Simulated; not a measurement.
# Fe4O4H4F4, PBE: a self-consistent calculation at fixed positions

Program: an electronic-structure code (development build), plane waves with its own PAW datasets. The cell is a known structure type with other elements put in, at an estimated volume. It was generated, and needn't be a real material.

## Input

Lengths are in Å, energies in eV and positions fractional. Keys for the starting density, mixing and convergence are left out.

```yaml
crystal:
  lattice:
    - [9.65586235, 0.0, 0.0]
    - [0.0, 2.92852914, 0.0]
    - [0.0, 0.0, 4.45718232]
  atoms:
    - { symbol: Fe, position: [0.1322, 0.75, 0.5109] }
    - { symbol: Fe, position: [0.3678, 0.25, 0.0109] }
    - { symbol: Fe, position: [0.6322, 0.75, 0.9891] }
    - { symbol: Fe, position: [0.8678, 0.25, 0.4891] }
    - { symbol: O, position: [0.4517, 0.75, 0.7816] }
    - { symbol: O, position: [0.0483, 0.25, 0.2816] }
    - { symbol: O, position: [0.9517, 0.75, 0.7184] }
    - { symbol: O, position: [0.5483, 0.25, 0.2184] }
    - { symbol: H, position: [0.9247, 0.75, 0.916] }
    - { symbol: H, position: [0.5753, 0.25, 0.416] }
    - { symbol: H, position: [0.4247, 0.75, 0.584] }
    - { symbol: H, position: [0.0753, 0.25, 0.084] }
    - { symbol: F, position: [0.2047, 0.25, 0.7473] }
    - { symbol: F, position: [0.2953, 0.75, 0.2473] }
    - { symbol: F, position: [0.7047, 0.25, 0.7527] }
    - { symbol: F, position: [0.7953, 0.75, 0.2527] }
kpoints:
  mp_grid: { grid: [2, 6, 4], shift: [0.0, 0.5, 0.5] }
magnetization:
  spin_polarized: true
scf:
  occupations: { method: fermi_dirac }
hamiltonian:
  pseudopotentials: { kind: paw }
  xc: pbe
basis:
  ecutwfc: 420
```

## Result

- Free energy: -23484.5535 eV per cell, -1467.7846 eV per atom (its zero depends on the PAW datasets)
- Energy extrapolated to zero smearing: -23484.4015 eV per cell
- Valence electrons: 120
- k-points at the start of the run: 24 (the crystal's symmetry wasn't imposed)
- Spin: collinear
- Total spin moment of the cell: about 0.0 μB

Electrons near each atom are the smooth valence density's integral over a sphere (radii in Å: Fe 1.40, O 0.95, H 0.66, F 0.96). The spheres may overlap, only waves up to 11 Å⁻¹ are summed, and the values aren't ionic charges. The spin moments are the program's own, from other spheres that don't overlap.

| Atom | Electrons | Spin moment, μB |
|---|---|---|
| Fe 1 | 16.43 | -3.21 |
| Fe 2 | 16.43 | 3.21 |
| Fe 3 | 16.43 | 3.21 |
| Fe 4 | 16.43 | -3.21 |
| O 5 | 6.03 | 0.07 |
| O 6 | 6.03 | -0.07 |
| O 7 | 6.03 | -0.07 |
| O 8 | 6.03 | 0.07 |
| H 9 | 1.20 | 0.00 |
| H 10 | 1.20 | 0.00 |
| H 11 | 1.20 | 0.00 |
| H 12 | 1.20 | 0.00 |
| F 13 | 6.82 | -0.04 |
| F 14 | 6.82 | 0.04 |
| F 15 | 6.82 | 0.04 |
| F 16 | 6.82 | -0.04 |

Long-wave Fourier components of the smooth valence density, as its integral over the cell times exp(-iG·r), in electrons:

| h k l | d, Å | Re | Im |
|---|---|---|---|
| 2 0 0 | 4.828 | -6.77 | 0.00 |
| 1 0 1 | 4.047 | -36.9 | 0.00 |
| 1 0 -1 | 4.047 | -36.9 | 0.00 |
| 2 0 1 | 3.275 | 3.85 | 0.00 |
| 2 0 -1 | 3.275 | -3.85 | 0.00 |
| 3 0 1 | 2.609 | 31.9 | 0.00 |
| 3 0 -1 | 2.609 | 31.9 | 0.00 |
| 2 1 0 | 2.504 | 19.8 | 0.00 |
| 2 -1 0 | 2.504 | -19.8 | 0.00 |
| 0 1 1 | 2.447 | 0.43 | 0.00 |
| 0 1 -1 | 2.447 | -0.43 | 0.00 |
| 4 0 0 | 2.414 | -26.4 | 0.00 |
| 1 1 1 | 2.373 | -28.3 | 0.00 |
| 1 1 -1 | 2.373 | -28.3 | 0.00 |

This state isn't known to be the ground state.
